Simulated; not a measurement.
# Tb2Cr2As2O2, RPBE: a self-consistent calculation at fixed positions

Program: an electronic-structure code (development build), plane waves with its own PAW datasets. The cell is a known structure type with other elements put in, then strained and with its atoms displaced. It was generated, and needn't be a real material.

## Input

Lengths are in Å, energies in eV and positions fractional. Keys for the starting density, mixing and convergence are left out.

```yaml
crystal:
  lattice:
    - [4.076986, -0.063466, 0.024876]
    - [-0.063466, 3.934752, 0.063511]
    - [0.055317, 0.141229, 8.570729]
  atoms:
    - { symbol: Tb, position: [0.272951, 0.241742, 0.107573] }
    - { symbol: Tb, position: [0.716929, 0.720988, 0.867294] }
    - { symbol: Cr, position: [0.740117, 0.25741, 0.499131] }
    - { symbol: Cr, position: [0.272464, 0.789444, 0.503275] }
    - { symbol: As, position: [0.218841, 0.229017, 0.670415] }
    - { symbol: As, position: [0.696965, 0.737956, 0.357392] }
    - { symbol: O, position: [0.719298, 0.251181, 0.973576] }
    - { symbol: O, position: [0.277293, 0.721518, 0.971213] }
kpoints:
  mp_grid: { grid: [5, 5, 2], shift: [0.0, 0.0, 0.5] }
magnetization:
  spin_polarized: false
scf:
  occupations: { method: fermi_dirac }
  lower_state_search: "off"
hamiltonian:
  pseudopotentials: { kind: paw }
  xc: rpbe
basis:
  ecutwfc: 420
```

## Result

- Free energy: -37531.9644 eV per cell, -4691.4956 eV per atom (its zero depends on the PAW datasets)
- Energy extrapolated to zero smearing: -37531.1501 eV per cell
- Valence electrons: 108
- k-points at the start of the run: 25
- Spin: not polarised

Electrons near each atom are the smooth valence density's integral over a sphere (radii in Å: Tb 1.40, Cr 1.40, As 1.40, O 0.95). The spheres may overlap, only waves up to 11 Å⁻¹ are summed, and the values aren't ionic charges.

| Atom | Electrons |
|---|---|
| Tb 1 | 17.00 |
| Tb 2 | 17.30 |
| Cr 3 | 13.63 |
| Cr 4 | 13.73 |
| As 5 | 14.32 |
| As 6 | 14.61 |
| O 7 | 5.77 |
| O 8 | 5.77 |

Long-wave Fourier components of the smooth valence density, as its integral over the cell times exp(-iG·r), in electrons:

| h k l | d, Å | Re | Im |
|---|---|---|---|
| 0 0 1 | 8.567 | -5.08 | 5.64 |
| 0 0 2 | 4.283 | 25.1 | 5.22 |
| 1 0 0 | 4.075 | -10.7 | -0.50 |
| 0 1 0 | 3.932 | 0.09 | -0.54 |
| 1 0 1 | 3.699 | -1.20 | 0.69 |
| 1 0 -1 | 3.661 | -2.26 | -6.62 |
| 0 1 1 | 3.619 | -3.99 | -3.37 |
| 0 1 -1 | 3.530 | -4.55 | -2.61 |
| 1 0 2 | 2.972 | -44.3 | -6.37 |
| 0 1 2 | 2.945 | -39.2 | -5.75 |
| 1 0 -2 | 2.933 | 36.0 | 5.79 |
| 1 -1 0 | 2.876 | 15.0 | -0.10 |
| 0 0 3 | 2.856 | -5.99 | -3.59 |
| 0 1 -2 | 2.850 | 39.9 | 3.98 |

This state isn't known to be the ground state.
